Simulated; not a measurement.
# CoCa2N2, a composed functional: a self-consistent calculation at fixed positions

Program: an electronic-structure code (development build), plane waves with its own PAW datasets. The cell is a known structure type with other elements put in, then strained and with its atoms displaced. It was generated, and needn't be a real material.

## Input

Lengths are in Å, energies in eV and positions fractional. Keys for the starting density, mixing and convergence are left out.

```yaml
crystal:
  lattice:
    - [-0.009743, 3.586526, -0.012731]
    - [3.608405, -0.009743, -0.000164]
    - [1.79962, 1.810877, -6.283705]
  atoms:
    - { symbol: Co, position: [0.002553, 0.010914, 0.995156], spin: 3.0 }
    - { symbol: Ca, position: [0.349575, 0.321299, 0.335568] }
    - { symbol: Ca, position: [0.676488, 0.646577, 0.675432] }
    - { symbol: "N", position: [0.139982, 0.155856, 0.705613] }
    - { symbol: "N", position: [0.879893, 0.855729, 0.292675] }
kpoints:
  mp_grid: { grid: [5, 5, 3], shift: [0, 0, 0] }
magnetization:
  spin_polarized: true
scf:
  occupations: { method: fermi_dirac }
hamiltonian:
  pseudopotentials: { kind: paw }
  xc:
    exchange: hjs_pbesol
    correlation: pbesol
    exx: { coeff: 0.326, omega: 0.245 }
basis:
  ecutwfc: 420
```

## Result

- Free energy: -9475.0079 eV per cell, -1895.0016 eV per atom (its zero depends on the PAW datasets)
- Energy extrapolated to zero smearing: -9475.0079 eV per cell
- Valence electrons: 47
- k-points at the start of the run: 38
- Spin: collinear
- Total spin moment of the cell: about 3.0 μB

Electrons near each atom are the smooth valence density's integral over a sphere (radii in Å: Co 1.39, Ca 1.40, N 1.02). The spheres may overlap, only waves up to 11 Å⁻¹ are summed, and the values aren't ionic charges. The spin moments are the program's own, from other spheres that don't overlap.

| Atom | Electrons | Spin moment, μB |
|---|---|---|
| Co 1 | 16.82 | 2.38 |
| Ca 2 | 8.57 | 0.01 |
| Ca 3 | 8.57 | 0.01 |
| N 4 | 4.88 | 0.17 |
| N 5 | 4.81 | 0.17 |

Long-wave Fourier components of the smooth valence density, as its integral over the cell times exp(-iG·r), in electrons:

| h k l | d, Å | Re | Im |
|---|---|---|---|
| 0 0 1 | 6.277 | 4.85 | 0.72 |
| 0 1 1 | 3.468 | 12.0 | -1.07 |
| 0 1 0 | 3.468 | 11.4 | -1.75 |
| 1 0 1 | 3.455 | 11.1 | 0.70 |
| 1 0 0 | 3.442 | 12.2 | -0.02 |
| 0 0 2 | 3.139 | -0.03 | 1.14 |
| 0 1 2 | 2.733 | 16.3 | 0.40 |
| 1 0 2 | 2.733 | 15.9 | -0.71 |
| 0 1 -1 | 2.733 | 16.0 | 0.48 |
| 1 0 -1 | 2.714 | 16.4 | -0.66 |
| 1 -1 0 | 2.551 | 26.7 | -1.30 |
| 1 1 1 | 2.537 | 26.7 | -1.32 |
| 1 -1 1 | 2.367 | 4.40 | 1.88 |
| 1 -1 -1 | 2.359 | 5.61 | 0.89 |

This state isn't known to be the ground state.
